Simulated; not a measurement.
# Cu2O2, r2SCAN: a self-consistent calculation at fixed positions

Program: an electronic-structure code (development build), plane waves with its own PAW datasets. The cell is a known structure type with other elements put in, at an estimated volume. It was generated, and needn't be a real material.

## Input

Lengths are in Å, energies in eV and positions fractional. Keys for the starting density, mixing and convergence are left out.

```yaml
crystal:
  lattice:
    - [2.22477248, 2.22477248, 0.0]
    - [-2.22477248, 2.22477248, 0.0]
    - [0.0, 0.0, 4.44954497]
  atoms:
    - { symbol: Cu, position: [0.0, 0.0, 0.0], spin: 1.0 }
    - { symbol: Cu, position: [0.5, 0.5, 0.5], spin: 1.0 }
    - { symbol: O, position: [0.5, 0.0, 0.25] }
    - { symbol: O, position: [0.0, 0.5, 0.75] }
kpoints:
  mp_grid: { grid: [6, 6, 4], shift: [0.0, 0.0, 0.0] }
magnetization:
  spin_polarized: true
scf:
  occupations: { method: gaussian, width: 0.0325 }
hamiltonian:
  pseudopotentials: { kind: paw }
  xc: r2scan
basis:
  ecutwfc: 500
```

## Result

- Free energy: -14396.5844 eV per cell, -3599.1461 eV per atom (its zero depends on the PAW datasets)
- Energy extrapolated to zero smearing: -14396.5835 eV per cell
- Valence electrons: 50
- k-points at the start of the run: 30
- Spin: collinear
- Total spin moment of the cell: about 1.4 μB

Electrons near each atom are the smooth valence density's integral over a sphere (radii in Å: Cu 1.40, O 0.95). The spheres may overlap, only waves up to 11 Å⁻¹ are summed, and the values aren't ionic charges. The spin moments are the program's own, from other spheres that don't overlap.

| Atom | Electrons | Spin moment, μB |
|---|---|---|
| Cu 1 | 19.32 | 0.46 |
| Cu 2 | 19.32 | 0.46 |
| O 3 | 5.71 | 0.24 |
| O 4 | 5.71 | 0.24 |

Long-wave Fourier components of the smooth valence density, as its integral over the cell times exp(-iG·r), in electrons:

| h k l | d, Å | Re | Im |
|---|---|---|---|
| 0 1 1 | 2.569 | 26.8 | -7.97 |
| 0 1 -1 | 2.569 | 26.8 | 7.97 |
| 1 0 1 | 2.569 | 26.8 | 7.97 |
| 1 0 -1 | 2.569 | 26.8 | -7.97 |
| 0 0 2 | 2.225 | 17.8 | 0.00 |
| 1 1 0 | 2.225 | 17.8 | 0.00 |
| 1 -1 0 | 2.225 | 17.8 | 0.00 |
| 1 1 2 | 1.573 | 22.2 | 0.00 |
| 1 1 -2 | 1.573 | 22.2 | 0.00 |
| 1 -1 2 | 1.573 | 22.2 | 0.00 |
| 1 -1 -2 | 1.573 | 22.2 | 0.00 |
| 0 2 0 | 1.573 | 22.2 | 0.00 |
| 2 0 0 | 1.573 | 22.2 | 0.00 |
| 0 1 3 | 1.342 | 14.9 | 2.68 |

This state isn't known to be the ground state.
